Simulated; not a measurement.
# ZrCl, a composed functional: a self-consistent calculation at fixed positions

Program: an electronic-structure code (development build), plane waves with its own PAW datasets. The cell is a known structure type with other elements put in, at an estimated volume. It was generated, and needn't be a real material.

## Input

Lengths are in Å, energies in eV and positions fractional. Keys for the starting density, mixing and convergence are left out.

```yaml
crystal:
  lattice:
    - [0.0, 2.820356, 2.820356]
    - [2.820356, 0.0, 2.820356]
    - [2.820356, 2.820356, 0.0]
  atoms:
    - { symbol: Zr, position: [0.0, 0.0, 0.0] }
    - { symbol: Cl, position: [0.5, 0.5, 0.5] }
kpoints:
  mp_grid: { grid: [3, 3, 3], shift: [0, 0, 0] }
magnetization:
  spin_polarized: false
scf:
  occupations: { method: gaussian, width: 0.1002 }
hamiltonian:
  pseudopotentials: { kind: paw }
  xc:
    exchange: pbe
    correlation: pbe
    exx: { coeff: 0.148, omega: 0.279 }
basis:
  ecutwfc: 420
```

## Result

The hybrid ran on the mesh above. Its free energy and density were then corrected to a 6×6×6 mesh, by adding the change that a PBE run showed between the two meshes.

- Free energy: -5265.0549 eV per cell, -2632.5275 eV per atom (its zero depends on the PAW datasets)
- Valence electrons: 19
- k-points at the start of the run: 4
- Spin: not polarised

Electrons near each atom are the smooth valence density's integral over a sphere (radii in Å: Zr 1.40, Cl 1.28). The spheres may overlap, only waves up to 11 Å⁻¹ are summed, and the values aren't ionic charges.

| Atom | Electrons |
|---|---|
| Zr 1 | 9.87 |
| Cl 2 | 6.30 |

Long-wave Fourier components of the smooth valence density, as its integral over the cell times exp(-iG·r), in electrons:

| h k l | d, Å | Re | Im |
|---|---|---|---|
| 0 0 1 | 3.257 | 2.61 | 0.00 |
| 0 1 0 | 3.257 | 2.61 | 0.00 |
| 1 0 0 | 3.257 | 2.61 | 0.00 |
| 1 1 1 | 3.257 | 2.61 | 0.00 |
| 0 1 1 | 2.820 | 8.51 | 0.00 |
| 1 0 1 | 2.820 | 8.51 | 0.00 |
| 1 1 0 | 2.820 | 8.51 | 0.00 |
| 0 1 -1 | 1.994 | 4.61 | 0.00 |
| 1 0 -1 | 1.994 | 4.61 | 0.00 |
| 1 1 2 | 1.994 | 4.61 | 0.00 |
| 1 2 1 | 1.994 | 4.61 | 0.00 |
| 1 -1 0 | 1.994 | 4.61 | 0.00 |
| 2 1 1 | 1.994 | 4.61 | 0.00 |
| 0 1 2 | 1.701 | 1.49 | 0.00 |

This state isn't known to be the ground state.
